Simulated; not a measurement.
# FeGeAu2S4, r2SCAN: a self-consistent calculation at fixed positions

Program: an electronic-structure code (development build), plane waves with its own PAW datasets. The cell is a known structure type with other elements put in, then strained and with its atoms displaced. It was generated, and needn't be a real material.

## Input

Lengths are in Å, energies in eV and positions fractional. Keys for the starting density, mixing and convergence are left out.

```yaml
crystal:
  lattice:
    - [0.017891, 5.646265, -0.058078]
    - [5.534991, 0.017891, 0.000204]
    - [2.776241, 2.889119, -5.641577]
  atoms:
    - { symbol: Fe, position: [0.017284, 0.031021, 0.989511] }
    - { symbol: Ge, position: [0.508648, 0.48993, 0.992333] }
    - { symbol: Au, position: [0.24444, 0.734953, 0.516446] }
    - { symbol: Au, position: [0.761659, 0.246129, 0.498656] }
    - { symbol: S, position: [0.372945, 0.352781, 0.734519] }
    - { symbol: S, position: [0.604043, 0.109595, 0.257478] }
    - { symbol: S, position: [0.884482, 0.87828, 0.753566] }
    - { symbol: S, position: [0.093926, 0.625381, 0.269583] }
kpoints:
  mp_grid: { grid: [4, 4, 3], shift: [0.0, 0.5, 0.0] }
magnetization:
  spin_polarized: true
scf:
  occupations: { method: fermi_dirac }
hamiltonian:
  pseudopotentials: { kind: paw }
  xc: r2scan
basis:
  ecutwfc: 500
```

## Result

- Free energy: -38739.3689 eV per cell, -4842.4211 eV per atom (its zero depends on the PAW datasets)
- Energy extrapolated to zero smearing: -38739.3259 eV per cell
- Valence electrons: 92
- k-points at the start of the run: 24
- Spin: collinear
- Total spin moment of the cell: about 3.8 μB

Electrons near each atom are the smooth valence density's integral over a sphere (radii in Å: Fe 1.40, Ge 1.40, Au 1.40, S 1.32). The spheres may overlap, only waves up to 11 Å⁻¹ are summed, and the values aren't ionic charges. The spin moments are the program's own, from other spheres that don't overlap.

| Atom | Electrons | Spin moment, μB |
|---|---|---|
| Fe 1 | 15.27 | 3.28 |
| Ge 2 | 12.63 | -0.02 |
| Au 3 | 18.03 | 0.02 |
| Au 4 | 18.03 | 0.02 |
| S 5 | 5.55 | 0.03 |
| S 6 | 5.42 | 0.03 |
| S 7 | 5.43 | 0.02 |
| S 8 | 5.41 | 0.03 |

Long-wave Fourier components of the smooth valence density, as its integral over the cell times exp(-iG·r), in electrons:

| h k l | d, Å | Re | Im |
|---|---|---|---|
| 0 0 1 | 5.612 | -7.41 | 3.06 |
| 1 0 1 | 5.085 | 2.61 | 0.13 |
| 1 0 0 | 5.002 | 4.04 | -0.91 |
| 0 1 0 | 4.964 | 1.49 | -3.61 |
| 0 1 1 | 4.964 | 2.63 | -2.67 |
| 1 1 1 | 3.965 | -5.01 | -1.80 |
| 1 -1 0 | 3.940 | -4.68 | 0.60 |
| 1 1 2 | 3.260 | 47.4 | -13.9 |
| 1 -1 1 | 3.246 | 46.4 | 9.73 |
| 1 1 0 | 3.217 | 44.3 | 9.01 |
| 1 -1 -1 | 3.203 | 46.5 | -13.5 |
| 1 0 2 | 3.148 | -0.02 | 0.77 |
| 0 1 -1 | 3.100 | 3.44 | -2.93 |
| 0 1 2 | 3.099 | 2.35 | -2.09 |

This state isn't known to be the ground state.
